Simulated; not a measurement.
# Ni2S2Tl, r2SCAN: a self-consistent calculation at fixed positions

Program: an electronic-structure code (development build), plane waves with its own PAW datasets. The cell is strained, with displaced atoms. It was generated, and needn't be a real material.

## Input

Lengths are in Å, energies in eV and positions fractional. Keys for the starting density, mixing and convergence are left out.

```yaml
crystal:
  lattice:
    - [-0.000194, 3.68739, -0.002352]
    - [3.690818, -0.000194, -0.001288]
    - [1.847481, 1.847558, -6.213916]
  atoms:
    - { symbol: Ni, position: [0.760107, 0.253882, 0.503363] }
    - { symbol: Ni, position: [0.246295, 0.762339, 0.50365] }
    - { symbol: S, position: [0.377263, 0.36309, 0.269496] }
    - { symbol: S, position: [0.662486, 0.639082, 0.688075] }
    - { symbol: Tl, position: [0.038505, 0.015514, 0.988027] }
kpoints:
  mp_grid: { grid: [5, 5, 3], shift: [0.0, 0.0, 0.5] }
magnetization:
  spin_polarized: false
scf:
  occupations: { method: cold, width: 0.0114 }
  lower_state_search: "off"
hamiltonian:
  pseudopotentials: { kind: paw }
  xc: r2scan
basis:
  ecutwfc: 500
```

## Result

- Free energy: -24962.4028 eV per cell, -4992.4806 eV per atom (its zero depends on the PAW datasets)
- Energy extrapolated to zero smearing: -24962.4027 eV per cell
- Valence electrons: 61
- k-points at the start of the run: 38
- Spin: not polarised

Electrons near each atom are the smooth valence density's integral over a sphere (radii in Å: Ni 1.38, S 1.32, Tl 1.40). The spheres may overlap, only waves up to 11 Å⁻¹ are summed, and the values aren't ionic charges.

| Atom | Electrons |
|---|---|
| Ni 1 | 18.12 |
| Ni 2 | 18.10 |
| S 3 | 5.41 |
| S 4 | 5.75 |
| Tl 5 | 11.19 |

Long-wave Fourier components of the smooth valence density, as its integral over the cell times exp(-iG·r), in electrons:

| h k l | d, Å | Re | Im |
|---|---|---|---|
| 0 0 1 | 6.212 | -25.0 | 1.22 |
| 0 1 1 | 3.539 | 3.50 | -0.57 |
| 0 1 0 | 3.537 | 4.51 | -0.81 |
| 1 0 1 | 3.536 | 2.75 | -1.29 |
| 1 0 0 | 3.534 | 4.99 | -1.45 |
| 0 0 2 | 3.106 | 30.1 | -1.45 |
| 0 1 2 | 2.756 | 11.0 | 1.33 |
| 1 0 2 | 2.756 | 11.4 | -0.06 |
| 0 1 -1 | 2.754 | 9.46 | -1.61 |
| 1 0 -1 | 2.752 | 8.69 | -2.98 |
| 1 -1 0 | 2.609 | -15.5 | -2.11 |
| 1 1 1 | 2.608 | -15.6 | 0.85 |
| 1 1 2 | 2.406 | 28.1 | -3.89 |
| 1 -1 1 | 2.406 | 28.6 | -0.13 |

This state isn't known to be the ground state.
